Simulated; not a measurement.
# TmInNi4, PBE: a self-consistent calculation at fixed positions

Program: an electronic-structure code (development build), plane waves with its own PAW datasets. The cell is strained, with displaced atoms. It was generated, and needn't be a real material.

## Input

Lengths are in Å, energies in eV and positions fractional. Keys for the starting density, mixing and convergence are left out.

```yaml
crystal:
  lattice:
    - [-0.044398, 3.500824, 3.582391]
    - [3.528704, -0.034329, 3.572322]
    - [3.50714, 3.469191, -0.012765]
  atoms:
    - { symbol: Tm, position: [0.742395, 0.769657, 0.799328], spin: 2.0 }
    - { symbol: In, position: [0.020858, 0.022797, 0.996571] }
    - { symbol: Ni, position: [0.400618, 0.400412, 0.358039], spin: 2.0 }
    - { symbol: Ni, position: [0.876248, 0.373006, 0.356119], spin: 2.0 }
    - { symbol: Ni, position: [0.386864, 0.321575, 0.865668], spin: 2.0 }
    - { symbol: Ni, position: [0.391248, 0.864441, 0.360194], spin: 2.0 }
kpoints:
  mp_grid: { grid: [5, 5, 5], shift: [0.5, 0.0, 0.0] }
magnetization:
  spin_polarized: true
scf:
  occupations: { method: fermi_dirac }
hamiltonian:
  pseudopotentials: { kind: paw }
  xc: pbe
basis:
  ecutwfc: 420
```

## Result

- Free energy: -41869.3308 eV per cell, -6978.2218 eV per atom (its zero depends on the PAW datasets)
- Energy extrapolated to zero smearing: -41869.1553 eV per cell
- Valence electrons: 108
- k-points at the start of the run: 63
- Spin: collinear
- Total spin moment of the cell: about 1.8 μB

Electrons near each atom are the smooth valence density's integral over a sphere (radii in Å: Tm 1.40, In 1.40, Ni 1.38). The spheres may overlap, only waves up to 11 Å⁻¹ are summed, and the values aren't ionic charges. The spin moments are the program's own, from other spheres that don't overlap.

| Atom | Electrons | Spin moment, μB |
|---|---|---|
| Tm 1 | 21.16 | 1.49 |
| In 2 | 11.60 | 0.00 |
| Ni 3 | 17.82 | 0.09 |
| Ni 4 | 17.83 | 0.07 |
| Ni 5 | 17.90 | 0.09 |
| Ni 6 | 17.84 | 0.08 |

Long-wave Fourier components of the smooth valence density, as its integral over the cell times exp(-iG·r), in electrons:

| h k l | d, Å | Re | Im |
|---|---|---|---|
| 1 0 0 | 4.123 | -16.6 | -0.87 |
| 0 1 0 | 4.107 | -8.14 | -5.47 |
| 0 0 1 | 4.073 | -3.71 | -6.76 |
| 1 1 1 | 4.054 | -26.8 | -5.66 |
| 1 1 0 | 3.584 | -8.48 | -2.29 |
| 0 1 1 | 3.540 | -0.18 | 7.37 |
| 1 0 1 | 3.502 | -5.68 | 3.57 |
| 1 0 -1 | 2.526 | 18.9 | 1.47 |
| 1 -1 0 | 2.513 | 19.2 | -0.17 |
| 1 2 1 | 2.510 | 16.3 | 2.95 |
| 0 1 -1 | 2.506 | 19.9 | -6.05 |
| 2 1 1 | 2.503 | 19.6 | -1.43 |
| 1 1 2 | 2.466 | 17.1 | -8.68 |
| 2 1 0 | 2.161 | 18.2 | -30.4 |

This state isn't known to be the ground state. An open f shell has many self-consistent states, and a run often ends in a higher one.
